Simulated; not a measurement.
# Sr2Cu3S2Bi2, HSE06: a self-consistent calculation at fixed positions

Program: an electronic-structure code (development build), plane waves with its own PAW datasets. The cell is a known structure type with other elements put in, at an estimated volume. It was generated, and needn't be a real material.

## Input

Lengths are in Å, energies in eV and positions fractional. Keys for the starting density, mixing and convergence are left out.

```yaml
crystal:
  lattice:
    - [0.0, 4.355684, 0.0]
    - [4.355684, 0.0, 0.0]
    - [2.177842, 2.177842, -10.121131]
  atoms:
    - { symbol: Sr, position: [0.5921, 0.5921, 0.8158] }
    - { symbol: Sr, position: [0.4079, 0.4079, 0.1842] }
    - { symbol: Cu, position: [0.0, 0.0, 0.0] }
    - { symbol: S, position: [0.171, 0.171, 0.658] }
    - { symbol: S, position: [0.829, 0.829, 0.342] }
    - { symbol: Cu, position: [0.25, 0.75, 0.5] }
    - { symbol: Cu, position: [0.75, 0.25, 0.5] }
    - { symbol: Bi, position: [0.0, 0.5, 0.0] }
    - { symbol: Bi, position: [0.5, 0.0, 0.0] }
kpoints:
  mp_grid: { grid: [3, 3, 1], shift: [0, 0, 0] }
magnetization:
  spin_polarized: false
scf:
  occupations: { method: fermi_dirac }
hamiltonian:
  pseudopotentials: { kind: paw }
  xc: hse06
basis:
  ecutwfc: 420
```

## Result

The hybrid ran on the mesh above. Its free energy and density were then corrected to a 4×4×2 mesh, by adding the change that a PBE run showed between the two meshes.

- Free energy: -53566.6054 eV per cell, -5951.8450 eV per atom (its zero depends on the PAW datasets)
- Valence electrons: 119
- k-points at the start of the run: 4
- Spin: not polarised

Electrons near each atom are the smooth valence density's integral over a sphere (radii in Å: Sr 1.40, Cu 1.40, S 1.32, Bi 1.40). The spheres may overlap, only waves up to 11 Å⁻¹ are summed, and the values aren't ionic charges.

| Atom | Electrons |
|---|---|
| Sr 1 | 8.25 |
| Sr 2 | 8.25 |
| Cu 3 | 20.18 |
| S 4 | 5.16 |
| S 5 | 5.16 |
| Cu 6 | 18.11 |
| Cu 7 | 18.11 |
| Bi 8 | 13.75 |
| Bi 9 | 13.75 |

Long-wave Fourier components of the smooth valence density, as its integral over the cell times exp(-iG·r), in electrons:

| h k l | d, Å | Re | Im |
|---|---|---|---|
| 0 0 1 | 10.121 | 10.7 | 0.00 |
| 0 0 2 | 5.061 | 61.3 | 0.00 |
| 0 1 0 | 4.258 | 9.58 | 0.00 |
| 0 1 1 | 4.258 | 9.58 | 0.00 |
| 1 0 0 | 4.258 | 9.58 | 0.00 |
| 1 0 1 | 4.258 | 9.58 | 0.00 |
| 0 1 2 | 3.659 | 10.5 | 0.00 |
| 0 1 -1 | 3.659 | 10.5 | 0.00 |
| 1 0 2 | 3.659 | 10.5 | 0.00 |
| 1 0 -1 | 3.659 | 10.5 | 0.00 |
| 0 0 3 | 3.374 | -1.46 | 0.00 |
| 1 1 1 | 3.080 | -16.3 | 0.00 |
| 1 -1 0 | 3.080 | -16.3 | 0.00 |
| 0 1 3 | 2.965 | 26.4 | 0.00 |

This state isn't known to be the ground state.
